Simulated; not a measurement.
# Li2ZnP2, PBE: a self-consistent calculation at fixed positions

Program: an electronic-structure code (development build), plane waves with its own PAW datasets. The cell is a crystal's, with a point defect. It was generated, and needn't be a real material.

## Input

Lengths are in Å, energies in eV and positions fractional. Keys for the starting density, mixing and convergence are left out.

```yaml
crystal:
  lattice:
    - [-2.776809, 5.892741, 2.856894]
    - [2.943764, 0.07663, 2.87059]
    - [2.960541, 3.00831, 0.059853]
  atoms:
    - { symbol: Li, position: [0.360572, 0.105756, 0.761988] }
    - { symbol: Li, position: [0.920458, 0.639528, 0.705283] }
    - { symbol: Zn, position: [0.60498, 0.932337, 0.163296] }
    - { symbol: P, position: [0.966371, 0.930541, 0.085609] }
    - { symbol: P, position: [0.497859, 0.517505, 0.943974] }
kpoints:
  mp_grid: { grid: [3, 5, 5], shift: [0.5, 0.5, 0.0] }
magnetization:
  spin_polarized: false
scf:
  occupations: { method: fermi_dirac }
  lower_state_search: "off"
hamiltonian:
  pseudopotentials: { kind: paw }
  xc: pbe
basis:
  ecutwfc: 420
```

## Result

- Free energy: -5240.0395 eV per cell, -1048.0079 eV per atom (its zero depends on the PAW datasets)
- Energy extrapolated to zero smearing: -5239.9773 eV per cell
- Valence electrons: 28
- k-points at the start of the run: 38
- Spin: not polarised

Electrons near each atom are the smooth valence density's integral over a sphere (radii in Å: Li 1.40, Zn 1.40, P 1.39). The spheres may overlap, only waves up to 11 Å⁻¹ are summed, and the values aren't ionic charges.

| Atom | Electrons |
|---|---|
| Li 1 | 2.81 |
| Li 2 | 3.01 |
| Zn 3 | 11.34 |
| P 4 | 4.25 |
| P 5 | 4.44 |

Long-wave Fourier components of the smooth valence density, as its integral over the cell times exp(-iG·r), in electrons:

| h k l | d, Å | Re | Im |
|---|---|---|---|
| 1 0 0 | 6.611 | -8.06 | 6.79 |
| 0 1 1 | 3.566 | 7.77 | -6.20 |
| 1 0 1 | 3.554 | 1.01 | 7.40 |
| 0 1 0 | 3.436 | 8.25 | 5.23 |
| 1 1 1 | 3.433 | 1.83 | 5.50 |
| 0 0 1 | 3.339 | 8.12 | -4.17 |
| 1 -1 0 | 3.317 | -0.33 | 3.78 |
| 2 0 0 | 3.306 | 7.06 | -4.04 |
| 2 0 1 | 2.957 | -6.21 | -5.20 |
| 1 -1 -1 | 2.909 | -8.51 | 1.37 |
| 1 1 0 | 2.836 | -8.56 | 2.97 |
| 2 1 1 | 2.704 | -3.50 | -8.04 |
| 2 -1 0 | 2.646 | -2.02 | -8.35 |
| 1 0 -1 | 2.617 | -8.61 | -2.19 |

This state isn't known to be the ground state.
